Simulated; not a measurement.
# Au2Pd2C2, LDA: a self-consistent calculation at fixed positions

Program: an electronic-structure code (development build), plane waves with its own PAW datasets. The cell is a known structure type with other elements put in, at an estimated volume. It was generated, and needn't be a real material.

## Input

Lengths are in Å, energies in eV and positions fractional. Keys for the starting density, mixing and convergence are left out.

```yaml
crystal:
  lattice:
    - [1.81107527, 3.13687136, 0.0]
    - [-1.81107527, 3.13687136, 0.0]
    - [0.0, 0.0, 6.59065878]
  atoms:
    - { symbol: Au, position: [0.0, 0.0, 0.5] }
    - { symbol: Au, position: [0.0, 0.0, 0.0] }
    - { symbol: Pd, position: [0.6667, 0.6666, 0.75], spin: 1, spin_axis: [0.68557, -0.58001, -0.43999] }
    - { symbol: Pd, position: [0.3334, 0.3333, 0.25], spin: 1, spin_axis: [-0.24895, -0.61799, 0.74573] }
    - { symbol: C, position: [0.3333, 0.3334, 0.75] }
    - { symbol: C, position: [0.6666, 0.6667, 0.25] }
kpoints:
  mp_grid: { grid: [6, 6, 3], shift: [0.0, 0.0, 0.0] }
magnetization:
  noncollinear: true
  spin_orbit: false
scf:
  occupations: { method: fermi_dirac }
hamiltonian:
  pseudopotentials: { kind: paw }
  xc: lda
basis:
  ecutwfc: 420
```

## Result

- Free energy: -39897.5452 eV per cell, -6649.5909 eV per atom (its zero depends on the PAW datasets)
- Energy extrapolated to zero smearing: -39897.4878 eV per cell
- Valence electrons: 82
- k-points at the start of the run: 26
- Spin: spinor wavefunctions, with every site's spin moment under 0.01 μB

Electrons near each atom are the smooth valence density's integral over a sphere (radii in Å: Au 1.40, Pd 1.40, C 1.06). The spheres may overlap, only waves up to 11 Å⁻¹ are summed, and the values aren't ionic charges.

| Atom | Electrons |
|---|---|
| Au 1 | 17.99 |
| Au 2 | 17.99 |
| Pd 3 | 17.86 |
| Pd 4 | 17.86 |
| C 5 | 3.55 |
| C 6 | 3.55 |

Long-wave Fourier components of the smooth valence density, as its integral over the cell times exp(-iG·r), in electrons:

| h k l | d, Å | Re | Im |
|---|---|---|---|
| 0 0 2 | 3.295 | -4.37 | 0.00 |
| 0 1 0 | 3.137 | 9.89 | 0.00 |
| 1 0 0 | 3.137 | 9.89 | 0.00 |
| 1 1 0 | 3.137 | 9.90 | 0.00 |
| 0 1 1 | 2.832 | -15.5 | -0.01 |
| 0 1 -1 | 2.832 | 15.5 | 0.01 |
| 1 0 1 | 2.832 | -15.5 | 0.01 |
| 1 0 -1 | 2.832 | 15.5 | -0.01 |
| 1 1 1 | 2.832 | 15.5 | 0.00 |
| 1 1 -1 | 2.832 | -15.5 | 0.00 |
| 0 1 2 | 2.272 | 27.4 | 0.00 |
| 0 1 -2 | 2.272 | 27.4 | 0.00 |
| 1 0 2 | 2.272 | 27.4 | 0.00 |
| 1 0 -2 | 2.272 | 27.4 | 0.00 |

This state isn't known to be the ground state.
